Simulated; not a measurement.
# Si2O8Cd2Li4, a composed functional: a self-consistent calculation at fixed positions

Program: an electronic-structure code (development build), plane waves with its own PAW datasets. The cell is a slab in vacuum. It was generated, and needn't be a real material.

## Input

Lengths are in Å, energies in eV and positions fractional. Keys for the starting density, mixing and convergence are left out.

```yaml
crystal:
  lattice:
    - [5.437559, 0.0, 0.0]
    - [0.277164, -6.577571, 0.0]
    - [0.0, 0.0, 15.013017]
  atoms:
    - { symbol: Si, position: [0.126395, 0.493602, 0.281201] }
    - { symbol: Si, position: [0.789742, 0.990119, 0.10723] }
    - { symbol: O, position: [0.185332, 0.487658, 0.066374] }
    - { symbol: O, position: [0.747681, 0.971472, 0.236361] }
    - { symbol: O, position: [0.282388, 0.266803, 0.241769] }
    - { symbol: O, position: [0.641237, 0.206468, 0.0684] }
    - { symbol: O, position: [0.275576, 0.694307, 0.242522] }
    - { symbol: O, position: [0.644948, 0.781736, 0.070236] }
    - { symbol: Cd, position: [0.10661, 0.981107, 0.279629] }
    - { symbol: Cd, position: [0.795346, 0.487945, 0.106954] }
    - { symbol: Li, position: [0.302313, 0.246162, 0.111144] }
    - { symbol: Li, position: [0.594854, 0.223452, 0.28012] }
    - { symbol: Li, position: [0.312356, 0.719529, 0.109149] }
    - { symbol: Li, position: [0.594831, 0.733265, 0.282331] }
    - { symbol: O, position: [0.13747, 0.996181, 0.085209] }
    - { symbol: O, position: [0.775314, 0.489627, 0.256178] }
kpoints:
  mp_grid: { grid: [4, 3, 1], shift: [0.0, 0.0, 0.0] }
magnetization:
  spin_polarized: false
scf:
  occupations: { method: fermi_dirac, width: 0.1422 }
  lower_state_search: "off"
hamiltonian:
  pseudopotentials: { kind: paw }
  xc: { exchange: rpbe, correlation: lda }
basis:
  ecutwfc: 420
```

## Result

- Free energy: -23396.6798 eV per cell, -1462.2925 eV per atom (its zero depends on the PAW datasets)
- Energy extrapolated to zero smearing: -23396.4351 eV per cell
- Valence electrons: 108
- k-points at the start of the run: 7
- Spin: not polarised

Electrons near each atom are the smooth valence density's integral over a sphere (radii in Å: Si 1.40, O 0.95, Cd 1.40, Li 1.40). The spheres may overlap, only waves up to 11 Å⁻¹ are summed, and the values aren't ionic charges.

| Atom | Electrons |
|---|---|
| Si 1 | 4.41 |
| Si 2 | 4.83 |
| O 3 | 5.52 |
| O 4 | 5.73 |
| O 5 | 5.74 |
| O 6 | 5.74 |
| O 7 | 5.81 |
| O 8 | 5.75 |
| Cd 9 | 18.80 |
| Cd 10 | 18.80 |
| Li 11 | 3.92 |
| Li 12 | 3.53 |
| Li 13 | 3.71 |
| Li 14 | 3.65 |
| O 15 | 5.58 |
| O 16 | 5.65 |

Long-wave Fourier components of the smooth valence density, as the integral over the cell of the density times exp(-iG·r), in electrons:

| h k l | d, Å | Re | Im |
|---|---|---|---|
| 0 0 1 | 15.013 | 39.9 | -80.9 |
| 0 0 2 | 7.506 | -27.9 | -36.3 |
| 0 1 0 | 6.578 | -0.43 | 0.90 |
| 0 1 1 | 6.025 | -10.5 | -5.70 |
| 0 1 -1 | 6.025 | -13.4 | 2.70 |
| 1 0 0 | 5.433 | 12.8 | 4.04 |
| 1 0 1 | 5.109 | -1.61 | 0.29 |
| 1 0 -1 | 5.109 | 0.56 | 23.9 |
| 0 0 3 | 5.004 | 4.47 | -0.76 |
| 0 1 2 | 4.947 | -15.6 | 13.3 |
| 0 1 -2 | 4.947 | -12.0 | -18.4 |
| 1 0 2 | 4.401 | 5.93 | 12.6 |
| 1 0 -2 | 4.401 | -23.7 | 10.1 |
| 1 1 0 | 4.278 | 7.15 | -15.4 |

This state isn't known to be the ground state.
